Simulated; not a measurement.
# Al8O24La8, r2SCAN +U: a self-consistent calculation at fixed positions

Program: an electronic-structure code (development build), plane waves with its own PAW datasets. The cell is a crystal's, with a point defect. It was generated, and needn't be a real material.

## Input

Lengths are in Å, energies in eV and positions fractional. Keys for the starting density, mixing and convergence are left out.

```yaml
crystal:
  lattice:
    - [7.5457049, 0.0, 0.0]
    - [0.0, 7.5457049, 0.0]
    - [0.0, 0.0, 7.5457049]
  atoms:
    - { symbol: Al, position: [0.0, 0.0, 0.0] }
    - { symbol: Al, position: [0.0, 0.0, 0.5] }
    - { symbol: Al, position: [0.0, 0.5, 0.0] }
    - { symbol: Al, position: [0.0, 0.5, 0.5] }
    - { symbol: Al, position: [0.5, 0.0, 0.0] }
    - { symbol: Al, position: [0.5, 0.0, 0.5] }
    - { symbol: Al, position: [0.5, 0.5, 0.017232103] }
    - { symbol: Al, position: [0.5, 0.5, 0.482767897] }
    - { symbol: O, position: [0.25, 0.0, 0.0] }
    - { symbol: O, position: [0.25, 0.0, 0.5] }
    - { symbol: O, position: [0.25, 0.5, 0.0] }
    - { symbol: O, position: [0.25, 0.5, 0.5] }
    - { symbol: O, position: [0.75, 0.0, 0.0] }
    - { symbol: O, position: [0.75, 0.0, 0.5] }
    - { symbol: O, position: [0.75, 0.5, 0.0] }
    - { symbol: O, position: [0.75, 0.5, 0.5] }
    - { symbol: O, position: [0.0, 0.25, 0.0] }
    - { symbol: O, position: [0.0, 0.25, 0.5] }
    - { symbol: O, position: [0.0, 0.75, 0.0] }
    - { symbol: O, position: [0.0, 0.75, 0.5] }
    - { symbol: O, position: [0.5, 0.25, 0.0] }
    - { symbol: O, position: [0.5, 0.25, 0.5] }
    - { symbol: O, position: [0.5, 0.75, 0.0] }
    - { symbol: O, position: [0.5, 0.75, 0.5] }
    - { symbol: O, position: [0.0, 0.0, 0.25] }
    - { symbol: O, position: [0.0, 0.0, 0.75] }
    - { symbol: O, position: [0.0, 0.5, 0.25] }
    - { symbol: O, position: [0.0, 0.5, 0.75] }
    - { symbol: O, position: [0.5, 0.0, 0.25] }
    - { symbol: O, position: [0.5, 0.0, 0.75] }
    - { symbol: O, position: [0.5, 0.5, 0.25] }
    - { symbol: O, position: [0.5, 0.5, 0.75], spin: 1.0 }
    - { symbol: La, position: [0.25, 0.25, 0.25] }
    - { symbol: La, position: [0.25, 0.25, 0.75] }
    - { symbol: La, position: [0.25, 0.75, 0.25] }
    - { symbol: La, position: [0.25, 0.75, 0.75] }
    - { symbol: La, position: [0.75, 0.25, 0.25] }
    - { symbol: La, position: [0.75, 0.25, 0.75] }
    - { symbol: La, position: [0.75, 0.75, 0.25] }
    - { symbol: La, position: [0.75, 0.75, 0.75] }
kpoints:
  mp_grid: { grid: [3, 3, 3], shift: [0.0, 0.0, 0.0] }
magnetization:
  spin_polarized: true
scf:
  occupations: { method: fermi_dirac }
hamiltonian:
  pseudopotentials: { kind: paw }
  xc: r2scan
  hubbard:
    projectors: all-electron-ortho-atomic
    sites: [{ species: O, l: p, u_eff: 6.79 }]
basis:
  ecutwfc: 500
total_charge: 1
```

## Result

- Free energy: -68120.3331 eV per cell, -1703.0083 eV per atom (its zero depends on the PAW datasets)
- Energy extrapolated to zero smearing: -68120.3331 eV per cell
- Valence electrons: 255
- k-points at the start of the run: 14 (the crystal's symmetry wasn't imposed)
- Spin: collinear

Electrons near each atom are the smooth valence density's integral over a sphere (radii in Å: Al 1.40, O 0.95, La 1.40). The spheres may overlap, only waves up to 11 Å⁻¹ are summed, and the values aren't ionic charges. The spin moments are the program's own, from other spheres that don't overlap.

| Atom | Electrons | Spin moment, μB |
|---|---|---|
| Al 1 | 4.08 | 0.00 |
| Al 2 | 4.08 | 0.00 |
| Al 3 | 4.07 | 0.00 |
| Al 4 | 4.07 | 0.00 |
| Al 5 | 4.07 | 0.00 |
| Al 6 | 4.07 | 0.00 |
| Al 7 | 4.19 | 0.00 |
| Al 8 | 4.19 | 0.00 |
| O 9 | 5.94 | 0.00 |
| O 10 | 5.94 | 0.00 |
| O 11 | 5.94 | 0.01 |
| O 12 | 5.94 | 0.01 |
| O 13 | 5.94 | 0.00 |
| O 14 | 5.94 | 0.00 |
| O 15 | 5.94 | 0.01 |
| O 16 | 5.94 | 0.01 |
| O 17 | 5.94 | 0.00 |
| O 18 | 5.94 | 0.00 |
| O 19 | 5.94 | 0.00 |
| O 20 | 5.94 | 0.00 |
| O 21 | 5.94 | 0.01 |
| O 22 | 5.94 | 0.01 |
| O 23 | 5.94 | 0.01 |
| O 24 | 5.94 | 0.01 |
| O 25 | 5.94 | 0.00 |
| O 26 | 5.94 | 0.01 |
| O 27 | 5.94 | 0.00 |
| O 28 | 5.94 | 0.00 |
| O 29 | 5.94 | 0.00 |
| O 30 | 5.94 | 0.00 |
| O 31 | 6.04 | 0.00 |
| O 32 | 5.62 | 0.78 |
| La 33 | 8.03 | 0.00 |
| La 34 | 8.02 | 0.00 |
| La 35 | 8.03 | 0.00 |
| La 36 | 8.02 | 0.01 |
| La 37 | 8.03 | 0.00 |
| La 38 | 8.02 | 0.01 |
| La 39 | 8.03 | 0.00 |
| La 40 | 8.02 | 0.00 |

Long-wave Fourier components of the smooth valence density, as its integral over the cell times exp(-iG·r), in electrons:

| h k l | d, Å | Re | Im |
|---|---|---|---|
| 0 0 1 | 7.546 | 0.00 | -0.68 |
| 0 1 0 | 7.546 | 0.29 | 0.00 |
| 1 0 0 | 7.546 | 0.29 | 0.00 |
| 0 1 1 | 5.336 | 0.00 | 0.60 |
| 0 1 -1 | 5.336 | 0.00 | -0.60 |
| 1 0 1 | 5.336 | 0.00 | 0.60 |
| 1 0 -1 | 5.336 | 0.00 | -0.60 |
| 1 1 0 | 5.336 | -0.35 | 0.00 |
| 1 -1 0 | 5.336 | -0.27 | 0.00 |
| 1 1 1 | 4.356 | 0.00 | -0.61 |
| 1 1 -1 | 4.356 | 0.00 | 0.61 |
| 1 -1 1 | 4.356 | 0.00 | -0.52 |
| 1 -1 -1 | 4.356 | 0.00 | 0.52 |
| 0 0 2 | 3.773 | 5.47 | 0.00 |

This state isn't known to be the ground state.
